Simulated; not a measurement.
# MgGe7O16, r2SCAN +U: a self-consistent calculation at fixed positions

Program: an electronic-structure code (development build), plane waves with its own PAW datasets. The cell is a crystal's, with a point defect. It was generated, and needn't be a real material.

## Input

Lengths are in Å, energies in eV and positions fractional. Keys for the starting density, mixing and convergence are left out.

```yaml
crystal:
  lattice:
    - [4.44650144, 4.44650144, 0.0]
    - [-4.44650144, 4.44650144, 0.0]
    - [0.0, 0.0, 5.86938191]
  atoms:
    - { symbol: Mg, position: [0.0, 0.0, 0.0] }
    - { symbol: Ge, position: [0.0, 0.0, 0.5] }
    - { symbol: Ge, position: [0.5, 0.5, 0.0] }
    - { symbol: Ge, position: [0.5, 0.5, 0.5] }
    - { symbol: Ge, position: [0.5, 0.0, 0.25] }
    - { symbol: Ge, position: [0.5, 0.0, 0.75] }
    - { symbol: Ge, position: [0.0, 0.5, 0.25] }
    - { symbol: Ge, position: [0.0, 0.5, 0.75] }
    - { symbol: O, position: [0.304, 0.0, 0.0], spin: 1.0 }
    - { symbol: O, position: [0.304, 0.0, 0.5] }
    - { symbol: O, position: [0.804, 0.5, 0.0] }
    - { symbol: O, position: [0.804, 0.5, 0.5] }
    - { symbol: O, position: [0.696, 0.0, 0.0] }
    - { symbol: O, position: [0.696, 0.0, 0.5] }
    - { symbol: O, position: [0.196, 0.5, 0.0] }
    - { symbol: O, position: [0.196, 0.5, 0.5] }
    - { symbol: O, position: [0.5, 0.696, 0.25] }
    - { symbol: O, position: [0.5, 0.696, 0.75] }
    - { symbol: O, position: [0.0, 0.196, 0.25] }
    - { symbol: O, position: [0.0, 0.196, 0.75] }
    - { symbol: O, position: [0.5, 0.304, 0.25] }
    - { symbol: O, position: [0.5, 0.304, 0.75] }
    - { symbol: O, position: [0.0, 0.804, 0.25] }
    - { symbol: O, position: [0.0, 0.804, 0.75] }
kpoints:
  mp_grid: { grid: [3, 3, 3], shift: [0.0, 0.0, 0.0] }
magnetization:
  spin_polarized: true
scf:
  occupations: { method: gaussian, width: 0.0354 }
hamiltonian:
  pseudopotentials: { kind: paw }
  xc: r2scan
  hubbard:
    projectors: all-electron-ortho-atomic
    sites: [{ species: O, l: p, u_eff: 8.15 }]
basis:
  ecutwfc: 500
total_charge: -1
```

## Result

- Free energy: -41089.4050 eV per cell, -1712.0585 eV per atom (its zero depends on the PAW datasets)
- Energy extrapolated to zero smearing: -41089.4050 eV per cell
- Valence electrons: 205
- k-points at the start of the run: 8
- Spin: collinear

Electrons near each atom are the smooth valence density's integral over a sphere (radii in Å: Mg 1.40, Ge 1.40, O 0.95). The spheres may overlap, only waves up to 11 Å⁻¹ are summed, and the values aren't ionic charges. The spin moments are the program's own, from other spheres that don't overlap.

| Atom | Electrons | Spin moment, μB |
|---|---|---|
| Mg 1 | 10.90 | 0.00 |
| Ge 2 | 14.02 | 0.00 |
| Ge 3 | 14.03 | 0.00 |
| Ge 4 | 14.01 | 0.00 |
| Ge 5 | 14.03 | 0.00 |
| Ge 6 | 14.03 | 0.00 |
| Ge 7 | 14.03 | 0.00 |
| Ge 8 | 14.03 | 0.00 |
| O 9 | 5.61 | 0.81 |
| O 10 | 5.92 | -0.01 |
| O 11 | 5.92 | 0.00 |
| O 12 | 5.93 | 0.00 |
| O 13 | 5.89 | -0.01 |
| O 14 | 5.93 | 0.00 |
| O 15 | 5.93 | 0.00 |
| O 16 | 5.93 | 0.00 |
| O 17 | 5.93 | 0.01 |
| O 18 | 5.93 | 0.01 |
| O 19 | 5.92 | 0.01 |
| O 20 | 5.92 | 0.01 |
| O 21 | 5.93 | 0.01 |
| O 22 | 5.93 | 0.01 |
| O 23 | 5.92 | 0.01 |
| O 24 | 5.92 | 0.01 |

Long-wave Fourier components of the smooth valence density, as its integral over the cell times exp(-iG·r), in electrons:

| h k l | d, Å | Re | Im |
|---|---|---|---|
| 0 1 0 | 6.288 | -3.37 | 0.00 |
| 1 0 0 | 6.288 | -2.81 | 0.32 |
| 0 0 1 | 5.869 | -3.45 | 0.00 |
| 1 1 0 | 4.447 | -2.73 | 0.34 |
| 1 -1 0 | 4.447 | -2.73 | 0.34 |
| 0 1 1 | 4.291 | -3.02 | 0.00 |
| 0 1 -1 | 4.291 | -3.02 | 0.00 |
| 1 0 1 | 4.291 | -2.73 | 0.38 |
| 1 0 -1 | 4.291 | -2.73 | 0.38 |
| 1 1 1 | 3.544 | -2.41 | 0.30 |
| 1 1 -1 | 3.544 | -2.41 | 0.30 |
| 1 -1 1 | 3.544 | -2.41 | 0.30 |
| 1 -1 -1 | 3.544 | -2.41 | 0.30 |
| 0 2 0 | 3.144 | 82.1 | 0.00 |

A later search on this cell and these settings reached a lower state, so the state above isn't the ground state.
